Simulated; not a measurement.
# Re, PBE: a self-consistent calculation at fixed positions

Program: an electronic-structure code (development build), plane waves with its own PAW datasets. The system is an isolated atom, molecule or cluster in a periodic box.

## Input

Lengths are in Å, energies in eV and positions fractional. Keys for the starting density, mixing and convergence are left out.

```yaml
crystal:
  lattice:
    - [5.48926, 0.0, 0.0]
    - [0.0, 5.53665, 0.0]
    - [0.0, 0.0, 6.154605]
  atoms:
    - { symbol: Re, position: [0.53681, 0.865896, 0.322343] }
kpoints:
  mp_grid: { grid: [1, 1, 1], shift: [0.0, 0.0, 0.0] }
magnetization:
  spin_polarized: false
scf:
  occupations: { method: fermi_dirac }
  lower_state_search: "off"
hamiltonian:
  pseudopotentials: { kind: paw }
  xc: pbe
basis:
  ecutwfc: 420
```

## Result

- Free energy: -10858.0510 eV per cell, -10858.0510 eV per atom (its zero depends on the PAW datasets)
- Energy extrapolated to zero smearing: -10857.7173 eV per cell
- Valence electrons: 15
- k-points at the start of the run: 1
- Spin: not polarised

Electrons near each atom are the smooth valence density's integral over a sphere (radii in Å: Re 1.40). The spheres may overlap, only waves up to 11 Å⁻¹ are summed, and the values aren't ionic charges.

| Atom | Electrons |
|---|---|
| Re 1 | 12.80 |

Long-wave Fourier components of the smooth valence density, as its integral over the cell times exp(-iG·r), in electrons:

| h k l | d, Å | Re | Im |
|---|---|---|---|
| 0 0 1 | 6.155 | -5.53 | -11.3 |
| 0 1 0 | 5.537 | 8.05 | 9.03 |
| 1 0 0 | 5.489 | -11.7 | 2.76 |
| 0 1 1 | 4.116 | 3.95 | -9.67 |
| 0 1 -1 | 4.116 | -10.1 | 2.82 |
| 1 0 1 | 4.097 | 6.59 | 8.06 |
| 1 0 -1 | 4.097 | 2.31 | -10.1 |
| 1 1 0 | 3.898 | -8.23 | -5.76 |
| 1 -1 0 | 3.898 | -4.79 | 8.83 |
| 1 1 1 | 3.293 | -1.38 | 8.71 |
| 1 1 -1 | 3.293 | 7.72 | -4.26 |
| 1 -1 1 | 3.293 | 8.81 | 0.37 |
| 1 -1 -1 | 3.293 | -5.12 | -7.18 |
| 0 0 2 | 3.077 | -5.17 | 6.64 |

This state isn't known to be the ground state.
